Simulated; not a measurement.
# Ir8Mg4, PBE: a self-consistent calculation at fixed positions

Program: an electronic-structure code (development build), plane waves with its own PAW datasets. The cell is strained, with displaced atoms. It was generated, and needn't be a real material.

## Input

Lengths are in Å, energies in eV and positions fractional. Keys for the starting density, mixing and convergence are left out.

```yaml
crystal:
  lattice:
    - [5.038946, -0.277887, -0.131641]
    - [-2.76013, 4.723234, 0.208206]
    - [-0.213544, 0.266705, 9.018538]
  atoms:
    - { symbol: Ir, position: [0.994448, 0.000964, 0.993673] }
    - { symbol: Ir, position: [9.1e-05, 0.010315, 0.494465] }
    - { symbol: Ir, position: [0.81716, 0.63584, 0.25685] }
    - { symbol: Ir, position: [0.184779, 0.813136, 0.748378] }
    - { symbol: Ir, position: [0.344456, 0.166999, 0.248455] }
    - { symbol: Ir, position: [0.17706, 0.349465, 0.754772] }
    - { symbol: Ir, position: [0.837666, 0.176547, 0.254153] }
    - { symbol: Ir, position: [0.639318, 0.800827, 0.763546] }
    - { symbol: Mg, position: [0.345388, 0.683016, 0.057609] }
    - { symbol: Mg, position: [0.689812, 0.340323, 0.565124] }
    - { symbol: Mg, position: [0.328539, 0.674538, 0.44145] }
    - { symbol: Mg, position: [0.678703, 0.340317, 0.935043] }
kpoints:
  mp_grid: { grid: [4, 4, 2], shift: [0.5, 0.5, 0.0] }
magnetization:
  spin_polarized: false
scf:
  occupations: { method: fermi_dirac }
  lower_state_search: "off"
hamiltonian:
  pseudopotentials: { kind: paw }
  xc: pbe
basis:
  ecutwfc: 420
```

## Result

- Free energy: -103178.5250 eV per cell, -8598.2104 eV per atom (its zero depends on the PAW datasets)
- Energy extrapolated to zero smearing: -103178.3615 eV per cell
- Valence electrons: 176
- k-points at the start of the run: 16
- Spin: not polarised

Electrons near each atom are the smooth valence density's integral over a sphere (radii in Å: Ir 1.40, Mg 1.40). The spheres may overlap, only waves up to 11 Å⁻¹ are summed, and the values aren't ionic charges.

| Atom | Electrons |
|---|---|
| Ir 1 | 15.95 |
| Ir 2 | 15.89 |
| Ir 3 | 16.12 |
| Ir 4 | 16.17 |
| Ir 5 | 16.27 |
| Ir 6 | 16.25 |
| Ir 7 | 16.12 |
| Ir 8 | 16.43 |
| Mg 9 | 8.91 |
| Mg 10 | 8.90 |
| Mg 11 | 8.92 |
| Mg 12 | 8.92 |

Long-wave Fourier components of the smooth valence density, as its integral over the cell times exp(-iG·r), in electrons:

| h k l | d, Å | Re | Im |
|---|---|---|---|
| 0 0 1 | 8.999 | 0.74 | 0.80 |
| 1 -1 0 | 4.603 | 16.8 | 2.24 |
| 0 1 0 | 4.559 | 15.8 | 0.73 |
| 0 0 2 | 4.499 | -29.0 | 6.38 |
| 1 -1 -1 | 4.219 | 16.5 | 1.82 |
| 1 0 0 | 4.210 | 18.0 | 0.03 |
| 0 1 1 | 4.163 | -14.9 | -1.78 |
| 1 -1 1 | 3.986 | -12.7 | 0.36 |
| 0 1 -1 | 3.977 | 15.8 | 4.30 |
| 1 0 -1 | 3.831 | -15.6 | 1.95 |
| 1 0 1 | 3.796 | 11.2 | -1.22 |
| 1 -1 -2 | 3.336 | 5.40 | -1.59 |
| 0 1 2 | 3.297 | 5.93 | 1.22 |
| 0 1 -2 | 3.115 | 7.88 | -0.69 |

This state isn't known to be the ground state.
